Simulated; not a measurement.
# Hg2As4O12B, r2SCAN: a self-consistent calculation at fixed positions

Program: an electronic-structure code (development build), plane waves with its own PAW datasets. The cell is a crystal's, with a point defect. It was generated, and needn't be a real material.

## Input

Lengths are in Å, energies in eV and positions fractional. Keys for the starting density, mixing and convergence are left out.

```yaml
crystal:
  lattice:
    - [7.463275, 4.334065, -0.014552]
    - [-2.45581, 4.278728, 0.098634]
    - [-0.058169, 0.083481, 5.117849]
  atoms:
    - { symbol: Hg, position: [0.983905, 0.997971, 0.003891] }
    - { symbol: Hg, position: [0.507141, 0.47758, 0.995522] }
    - { symbol: As, position: [0.169675, 0.486828, 0.512414] }
    - { symbol: As, position: [0.668867, 0.976205, 0.473303] }
    - { symbol: As, position: [0.319194, 0.997897, 0.505698] }
    - { symbol: As, position: [0.835474, 0.455224, 0.536168] }
    - { symbol: O, position: [0.19231, 0.786226, 0.328973] }
    - { symbol: O, position: [0.680363, 0.303058, 0.315192] }
    - { symbol: O, position: [0.988628, 0.384657, 0.295665] }
    - { symbol: O, position: [0.483485, 0.903083, 0.300184] }
    - { symbol: O, position: [0.310246, 0.293083, 0.342682] }
    - { symbol: O, position: [0.807365, 0.820776, 0.272511] }
    - { symbol: O, position: [0.010143, 0.620252, 0.736444] }
    - { symbol: O, position: [0.509406, 0.113396, 0.70383] }
    - { symbol: O, position: [0.31253, 0.670532, 0.698122] }
    - { symbol: O, position: [0.795879, 0.187496, 0.759895] }
    - { symbol: O, position: [0.188413, 0.161706, 0.660464] }
    - { symbol: O, position: [0.713882, 0.664568, 0.72204] }
    - { symbol: B, position: [0.710341, 0.045126, 0.010102] }
kpoints:
  mp_grid: { grid: [2, 4, 4], shift: [0.0, 0.5, 0.5] }
magnetization:
  spin_polarized: false
scf:
  occupations: { method: fermi_dirac, width: 0.049 }
  lower_state_search: "off"
hamiltonian:
  pseudopotentials: { kind: paw }
  xc: r2scan
total_charge: -2
basis:
  ecutwfc: 500
```

## Result

- Free energy: -54048.1713 eV per cell, -2844.6406 eV per atom (its zero depends on the PAW datasets)
- Energy extrapolated to zero smearing: -54048.1502 eV per cell
- Valence electrons: 177
- k-points at the start of the run: 16
- Spin: not polarised

Electrons near each atom are the smooth valence density's integral over a sphere (radii in Å: Hg 1.40, As 1.40, O 0.95, B 1.15). The spheres may overlap, only waves up to 11 Å⁻¹ are summed, and the values aren't ionic charges.

| Atom | Electrons |
|---|---|
| Hg 1 | 18.73 |
| Hg 2 | 18.56 |
| As 3 | 16.50 |
| As 4 | 15.81 |
| As 5 | 17.35 |
| As 6 | 15.83 |
| O 7 | 5.96 |
| O 8 | 5.84 |
| O 9 | 5.73 |
| O 10 | 5.81 |
| O 11 | 6.04 |
| O 12 | 5.81 |
| O 13 | 5.71 |
| O 14 | 5.72 |
| O 15 | 5.85 |
| O 16 | 5.94 |
| O 17 | 6.10 |
| O 18 | 5.81 |
| B 19 | 2.74 |

Long-wave Fourier components of the smooth valence density, as its integral over the cell times exp(-iG·r), in electrons:

| h k l | d, Å | Re | Im |
|---|---|---|---|
| 1 0 0 | 8.630 | 0.22 | 4.71 |
| 0 0 1 | 5.115 | -32.9 | 3.15 |
| 0 1 0 | 4.930 | 2.98 | -5.68 |
| 1 0 -1 | 4.407 | 0.27 | 8.86 |
| 1 0 1 | 4.393 | 0.49 | 13.3 |
| 2 0 0 | 4.315 | -6.92 | 0.79 |
| 1 1 0 | 4.291 | 0.66 | 3.90 |
| 1 -1 0 | 4.272 | -4.51 | 0.55 |
| 0 1 1 | 3.623 | 1.16 | -5.00 |
| 0 1 -1 | 3.481 | 0.19 | 8.69 |
| 1 1 1 | 3.342 | 51.4 | 8.75 |
| 1 -1 -1 | 3.339 | 43.0 | 0.52 |
| 2 0 -1 | 3.304 | 53.5 | 5.34 |
| 2 0 1 | 3.292 | 50.4 | 0.67 |

This state isn't known to be the ground state.
